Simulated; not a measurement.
# Te4As2S4, PBE0: a self-consistent calculation at fixed positions

Program: an electronic-structure code (development build), plane waves with its own PAW datasets. The cell is a known structure type with other elements put in, at an estimated volume. It was generated, and needn't be a real material.

## Input

Lengths are in Å, energies in eV and positions fractional. Keys for the starting density, mixing and convergence are left out.

```yaml
crystal:
  lattice:
    - [0.0, 4.017005, 0.0]
    - [5.453751, -2.008502, 0.0]
    - [-0.047851, 2.008502, -11.46215]
  atoms:
    - { symbol: Te, position: [0.9548, 0.7341, 0.8245] }
    - { symbol: Te, position: [0.0452, 0.2659, 0.1755] }
    - { symbol: Te, position: [0.8119, 0.2259, 0.6021] }
    - { symbol: Te, position: [0.1881, 0.7741, 0.3979] }
    - { symbol: As, position: [0.3942, 0.7728, 0.9844] }
    - { symbol: As, position: [0.6058, 0.2272, 0.0156] }
    - { symbol: S, position: [0.2114, 0.1852, 0.7624] }
    - { symbol: S, position: [0.7886, 0.8148, 0.2376] }
    - { symbol: S, position: [0.5937, 0.779, 0.5916] }
    - { symbol: S, position: [0.4063, 0.221, 0.4084] }
kpoints:
  mp_grid: { grid: [3, 2, 1], shift: [0, 0, 0] }
magnetization:
  spin_polarized: false
scf:
  occupations: { method: fermi_dirac }
hamiltonian:
  pseudopotentials: { kind: paw }
  xc: pbe0
basis:
  ecutwfc: 420
```

## Result

The hybrid ran on the mesh above. Its free energy and density were then corrected to a 5×4×2 mesh, by adding the change that a PBE run showed between the two meshes.

- Free energy: -41255.2759 eV per cell, -4125.5276 eV per atom (its zero depends on the PAW datasets)
- Valence electrons: 118
- k-points at the start of the run: 4
- Spin: not polarised

Electrons near each atom are the smooth valence density's integral over a sphere (radii in Å: Te 1.40, As 1.40, S 1.32). The spheres may overlap, only waves up to 11 Å⁻¹ are summed, and the values aren't ionic charges.

| Atom | Electrons |
|---|---|
| Te 1 | 13.96 |
| Te 2 | 13.96 |
| Te 3 | 13.88 |
| Te 4 | 13.88 |
| As 5 | 13.86 |
| As 6 | 13.86 |
| S 7 | 5.18 |
| S 8 | 5.18 |
| S 9 | 5.20 |
| S 10 | 5.20 |

Long-wave Fourier components of the smooth valence density, as its integral over the cell times exp(-iG·r), in electrons:

| h k l | d, Å | Re | Im |
|---|---|---|---|
| 0 0 1 | 11.462 | 9.52 | 0.00 |
| 0 0 2 | 5.731 | 11.9 | 0.00 |
| 0 1 0 | 5.454 | 10.3 | 0.00 |
| 0 1 -1 | 4.933 | 4.92 | 0.00 |
| 0 1 1 | 4.917 | -8.42 | 0.00 |
| 0 1 -2 | 3.959 | 39.4 | 0.00 |
| 0 1 2 | 3.943 | -33.0 | 0.00 |
| 0 0 3 | 3.821 | 7.05 | 0.00 |
| 1 0 0 | 3.720 | 7.39 | 0.00 |
| 1 -1 1 | 3.720 | 7.41 | 0.00 |
| 1 0 1 | 3.719 | -21.4 | 0.00 |
| 1 -1 0 | 3.719 | -21.4 | 0.00 |
| 1 0 -1 | 3.382 | 1.25 | 0.00 |
| 1 -1 2 | 3.382 | 1.27 | 0.00 |

This state isn't known to be the ground state.
